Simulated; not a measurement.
# Ba2BiYO6, BLYP: a self-consistent calculation at fixed positions

Program: an electronic-structure code (development build), plane waves with its own PAW datasets. The cell matches entry 2002487 of the Crystallography Open Database, at 1.012 times its volume per atom.

## Input

Lengths are in Å, energies in eV and positions fractional. Keys for the starting density, mixing and convergence are left out.

```yaml
crystal:
  lattice:
    - [0.0, 4.30177, 4.30177]
    - [4.30177, 0.0, 4.30177]
    - [4.30177, 4.30177, 0.0]
  atoms:
    - { symbol: Ba, position: [0.25, 0.25, 0.25] }
    - { symbol: Ba, position: [0.75, 0.75, 0.75] }
    - { symbol: Bi, position: [0.0, 0.0, 0.0] }
    - { symbol: "Y", position: [0.5, 0.5, 0.5] }
    - { symbol: O, position: [0.754, 0.246, 0.246] }
    - { symbol: O, position: [0.246, 0.754, 0.246] }
    - { symbol: O, position: [0.246, 0.754, 0.754] }
    - { symbol: O, position: [0.754, 0.246, 0.754] }
    - { symbol: O, position: [0.246, 0.246, 0.754] }
    - { symbol: O, position: [0.754, 0.754, 0.246] }
kpoints:
  mp_grid: { grid: [4, 4, 4], shift: [0.0, 0.0, 0.0] }
magnetization:
  spin_polarized: false
scf:
  occupations: { method: fermi_dirac, width: 0.0157 }
  lower_state_search: "off"
hamiltonian:
  pseudopotentials: { kind: paw }
  xc: blyp
basis:
  ecutwfc: 420
```

## Result

- Free energy: -31648.9670 eV per cell, -3164.8967 eV per atom (its zero depends on the PAW datasets)
- Energy extrapolated to zero smearing: -31648.9670 eV per cell
- Valence electrons: 82
- k-points at the start of the run: 8
- Spin: not polarised

Electrons near each atom are the smooth valence density's integral over a sphere (radii in Å: Ba 1.40, Bi 1.40, Y 1.40, O 0.95). The spheres may overlap, only waves up to 11 Å⁻¹ are summed, and the values aren't ionic charges.

| Atom | Electrons |
|---|---|
| Ba 1 | 7.33 |
| Ba 2 | 7.33 |
| Bi 3 | 13.13 |
| Y 4 | 9.28 |
| O 5 | 5.69 |
| O 6 | 5.69 |
| O 7 | 5.69 |
| O 8 | 5.69 |
| O 9 | 5.69 |
| O 10 | 5.69 |

Long-wave Fourier components of the smooth valence density, as its integral over the cell times exp(-iG·r), in electrons:

| h k l | d, Å | Re | Im |
|---|---|---|---|
| 0 0 1 | 4.967 | 4.13 | 0.00 |
| 0 1 0 | 4.967 | 4.13 | 0.00 |
| 1 0 0 | 4.967 | 4.13 | 0.00 |
| 1 1 1 | 4.967 | 4.13 | 0.00 |
| 0 1 1 | 4.302 | 17.2 | 0.00 |
| 1 0 1 | 4.302 | 17.2 | 0.00 |
| 1 1 0 | 4.302 | 17.2 | 0.00 |
| 0 1 -1 | 3.042 | 11.1 | 0.00 |
| 1 0 -1 | 3.042 | 11.1 | 0.00 |
| 1 1 2 | 3.042 | 11.1 | 0.00 |
| 1 2 1 | 3.042 | 11.1 | 0.00 |
| 1 -1 0 | 3.042 | 11.1 | 0.00 |
| 2 1 1 | 3.042 | 11.1 | 0.00 |
| 0 1 2 | 2.594 | 1.98 | 0.00 |

This state isn't known to be the ground state.
